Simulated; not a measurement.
# K2O7YCu3, a composed functional: a self-consistent calculation at fixed positions

Program: an electronic-structure code (development build), plane waves with its own PAW datasets. The cell is a known structure type with other elements put in, at an estimated volume. It was generated, and needn't be a real material.

## Input

Lengths are in Å, energies in eV and positions fractional. Keys for the starting density, mixing and convergence are left out.

```yaml
crystal:
  lattice:
    - [3.76206459, 0.0, 0.0]
    - [0.0, 3.84617066, 0.0]
    - [0.0, 0.0, 11.24785184]
  atoms:
    - { symbol: K, position: [0.5, 0.5, 0.19257] }
    - { symbol: K, position: [0.5, 0.5, 0.80743] }
    - { symbol: O, position: [0.0, 0.5, 0.0] }
    - { symbol: O, position: [0.0, 0.0, 0.16342] }
    - { symbol: O, position: [0.0, 0.0, 0.83658] }
    - { symbol: "Y", position: [0.5, 0.5, 0.5] }
    - { symbol: O, position: [0.5, 0.0, 0.37342] }
    - { symbol: O, position: [0.5, 0.0, 0.62658] }
    - { symbol: Cu, position: [0.0, 0.0, 0.0] }
    - { symbol: Cu, position: [0.0, 0.0, 0.34259] }
    - { symbol: Cu, position: [0.0, 0.0, 0.65741] }
    - { symbol: O, position: [0.0, 0.5, 0.37305] }
    - { symbol: O, position: [0.0, 0.5, 0.62695] }
kpoints:
  mp_grid: { grid: [5, 5, 2], shift: [0.5, 0.5, 0.0] }
magnetization:
  spin_polarized: false
scf:
  occupations: { method: methfessel_paxton, width: 0.0354 }
  lower_state_search: "off"
hamiltonian:
  pseudopotentials: { kind: paw }
  xc: { exchange: r2scan, correlation: pbe }
basis:
  ecutwfc: 500
```

## Result

- Free energy: -30816.4376 eV per cell, -2370.4952 eV per atom (its zero depends on the PAW datasets)
- Energy extrapolated to zero smearing: -30816.4378 eV per cell
- Valence electrons: 128
- k-points at the start of the run: 18
- Spin: not polarised

Electrons near each atom are the smooth valence density's integral over a sphere (radii in Å: K 1.40, O 0.95, Y 1.40, Cu 1.40). The spheres may overlap, only waves up to 11 Å⁻¹ are summed, and the values aren't ionic charges.

| Atom | Electrons |
|---|---|
| K 1 | 7.93 |
| K 2 | 7.93 |
| O 3 | 5.54 |
| O 4 | 5.60 |
| O 5 | 5.60 |
| Y 6 | 8.95 |
| O 7 | 5.74 |
| O 8 | 5.74 |
| Cu 9 | 19.33 |
| Cu 10 | 19.25 |
| Cu 11 | 19.25 |
| O 12 | 5.73 |
| O 13 | 5.73 |

Long-wave Fourier components of the smooth valence density, as its integral over the cell times exp(-iG·r), in electrons:

| h k l | d, Å | Re | Im |
|---|---|---|---|
| 0 0 1 | 11.248 | -10.5 | 0.00 |
| 0 0 2 | 5.624 | 0.73 | 0.00 |
| 0 1 0 | 3.846 | 33.3 | 0.00 |
| 1 0 0 | 3.762 | 43.4 | 0.00 |
| 0 0 3 | 3.749 | 38.9 | 0.00 |
| 0 1 1 | 3.639 | 0.80 | 0.00 |
| 0 1 -1 | 3.639 | 0.80 | 0.00 |
| 1 0 1 | 3.568 | 10.7 | 0.00 |
| 1 0 -1 | 3.568 | 10.7 | 0.00 |
| 0 1 2 | 3.175 | -3.52 | 0.00 |
| 0 1 -2 | 3.175 | -3.52 | 0.00 |
| 1 0 2 | 3.127 | 5.68 | 0.00 |
| 1 0 -2 | 3.127 | 5.68 | 0.00 |
| 0 0 4 | 2.812 | -17.1 | 0.00 |

This state isn't known to be the ground state.
